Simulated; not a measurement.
# InAu2PrF6Be3, PBE: a self-consistent calculation at fixed positions

Program: an electronic-structure code (development build), plane waves with its own PAW datasets. The cell is a stack of two films. It was generated, and needn't be a real material.

## Input

Lengths are in Å, energies in eV and positions fractional. Keys for the starting density, mixing and convergence are left out.

```yaml
crystal:
  lattice:
    - [4.894047, -0.067967, 0.035453]
    - [2.505882, -4.149172, 0.069111]
    - [0.070648, -0.118233, 9.847695]
  atoms:
    - { symbol: In, position: [0.072891, 0.831667, 0.389717] }
    - { symbol: Au, position: [0.082159, 0.841016, 0.054788] }
    - { symbol: Au, position: [0.756842, 0.490808, 0.271142] }
    - { symbol: Pr, position: [0.412388, 0.159001, 0.156256] }
    - { symbol: F, position: [0.290944, 0.292145, 0.54982] }
    - { symbol: F, position: [0.848242, 0.633967, 0.710793] }
    - { symbol: F, position: [0.173306, 0.72064, 0.889004] }
    - { symbol: F, position: [0.585273, 0.122098, 0.832536] }
    - { symbol: F, position: [0.032154, 0.006423, 0.676517] }
    - { symbol: F, position: [0.715216, 0.457637, 0.499757] }
    - { symbol: Be, position: [0.969196, 0.33942, 0.611589] }
    - { symbol: Be, position: [0.882693, 0.893288, 0.78401] }
    - { symbol: Be, position: [0.418942, 0.401675, 0.954406] }
kpoints:
  mp_grid: { grid: [4, 5, 2], shift: [0.5, 0.0, 0.5] }
magnetization:
  spin_polarized: false
scf:
  occupations: { method: fermi_dirac }
  lower_state_search: "off"
hamiltonian:
  pseudopotentials: { kind: paw }
  xc: pbe
basis:
  ecutwfc: 420
```

## Result

- Free energy: -43961.1539 eV per cell, -3381.6272 eV per atom (its zero depends on the PAW datasets)
- Energy extrapolated to zero smearing: -43960.9185 eV per cell
- Valence electrons: 112
- k-points at the start of the run: 20
- Spin: not polarised

Electrons near each atom are the smooth valence density's integral over a sphere (radii in Å: In 1.40, Au 1.40, Pr 1.40, F 0.96, Be 1.31). The spheres may overlap, only waves up to 11 Å⁻¹ are summed, and the values aren't ionic charges.

| Atom | Electrons |
|---|---|
| In 1 | 11.28 |
| Au 2 | 18.69 |
| Au 3 | 17.88 |
| Pr 4 | 10.62 |
| F 5 | 6.72 |
| F 6 | 6.82 |
| F 7 | 7.10 |
| F 8 | 6.85 |
| F 9 | 6.83 |
| F 10 | 6.77 |
| Be 11 | 5.40 |
| Be 12 | 6.88 |
| Be 13 | 3.97 |

Long-wave Fourier components of the smooth valence density, as its integral over the cell times exp(-iG·r), in electrons:

| h k l | d, Å | Re | Im |
|---|---|---|---|
| 0 0 1 | 9.845 | 2.96 | -13.2 |
| 0 0 2 | 4.922 | -4.47 | -4.94 |
| 1 1 0 | 4.257 | 14.5 | 7.17 |
| 1 0 0 | 4.154 | 19.8 | 0.99 |
| 0 1 0 | 4.113 | -0.62 | 10.4 |
| 1 1 1 | 3.943 | -5.99 | 12.3 |
| 1 1 -1 | 3.873 | 19.4 | 20.7 |
| 0 1 1 | 3.828 | 15.1 | 19.6 |
| 1 0 -1 | 3.828 | -4.81 | -12.9 |
| 1 0 1 | 3.827 | 3.36 | -9.58 |
| 0 1 -1 | 3.763 | 13.7 | 0.90 |
| 0 0 3 | 3.282 | 1.22 | -3.13 |
| 1 1 2 | 3.260 | 9.86 | 22.1 |
| 0 1 2 | 3.195 | -2.17 | -1.40 |

This state isn't known to be the ground state.
